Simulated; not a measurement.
# B4Pr2, r2SCAN: a self-consistent calculation at fixed positions

Program: an electronic-structure code (development build), plane waves with its own PAW datasets. The cell is a known structure type with other elements put in, then strained and with its atoms displaced. It was generated, and needn't be a real material.

## Input

Lengths are in Å, energies in eV and positions fractional. Keys for the starting density, mixing and convergence are left out.

```yaml
crystal:
  lattice:
    - [-0.079995, 3.729762, 0.031863]
    - [3.711897, -0.079995, -0.088415]
    - [1.961639, 1.77238, -6.154732]
  atoms:
    - { symbol: B, position: [0.417894, 0.407793, 0.176786] }
    - { symbol: B, position: [0.155566, 0.669344, 0.661552] }
    - { symbol: B, position: [0.335838, 0.840517, 0.333829] }
    - { symbol: B, position: [0.582504, 0.571399, 0.836589] }
    - { symbol: Pr, position: [0.996866, 0.988553, 0.00424] }
    - { symbol: Pr, position: [0.74417, 0.249587, 0.502451] }
kpoints:
  mp_grid: { grid: [5, 5, 3], shift: [0.0, 0.5, 0.0] }
magnetization:
  spin_polarized: false
scf:
  occupations: { method: gaussian, width: 0.0215 }
  lower_state_search: standard
hamiltonian:
  pseudopotentials: { kind: paw }
  xc: r2scan
basis:
  ecutwfc: 500
```

## Result

- Free energy: -14522.2056 eV per cell, -2420.3676 eV per atom (its zero depends on the PAW datasets)
- Energy extrapolated to zero smearing: -14522.2034 eV per cell
- Valence electrons: 38
- k-points at the start of the run: 38
- Spin: not polarised

Electrons near each atom are the smooth valence density's integral over a sphere (radii in Å: B 1.15, Pr 1.40). The spheres may overlap, only waves up to 11 Å⁻¹ are summed, and the values aren't ionic charges.

| Atom | Electrons |
|---|---|
| B 1 | 2.67 |
| B 2 | 2.65 |
| B 3 | 2.70 |
| B 4 | 2.63 |
| Pr 5 | 10.48 |
| Pr 6 | 10.50 |

Long-wave Fourier components of the smooth valence density, as its integral over the cell times exp(-iG·r), in electrons:

| h k l | d, Å | Re | Im |
|---|---|---|---|
| 0 0 1 | 6.121 | -0.18 | -0.26 |
| 0 1 1 | 3.594 | 4.05 | 4.15 |
| 1 0 0 | 3.581 | 3.75 | 4.17 |
| 1 0 1 | 3.550 | 3.98 | -3.72 |
| 0 1 0 | 3.502 | 3.95 | -3.60 |
| 0 0 2 | 3.060 | 8.41 | -0.39 |
| 0 1 2 | 2.810 | 4.91 | -4.69 |
| 1 0 -1 | 2.773 | 5.09 | -4.64 |
| 1 0 2 | 2.731 | 4.78 | 4.31 |
| 1 -1 0 | 2.686 | -0.01 | -0.68 |
| 0 1 -1 | 2.681 | 4.45 | 4.97 |
| 1 1 1 | 2.574 | -0.01 | 0.20 |
| 1 -1 -1 | 2.501 | 9.95 | 0.11 |
| 1 -1 1 | 2.419 | 9.31 | -0.25 |

This state isn't known to be the ground state.
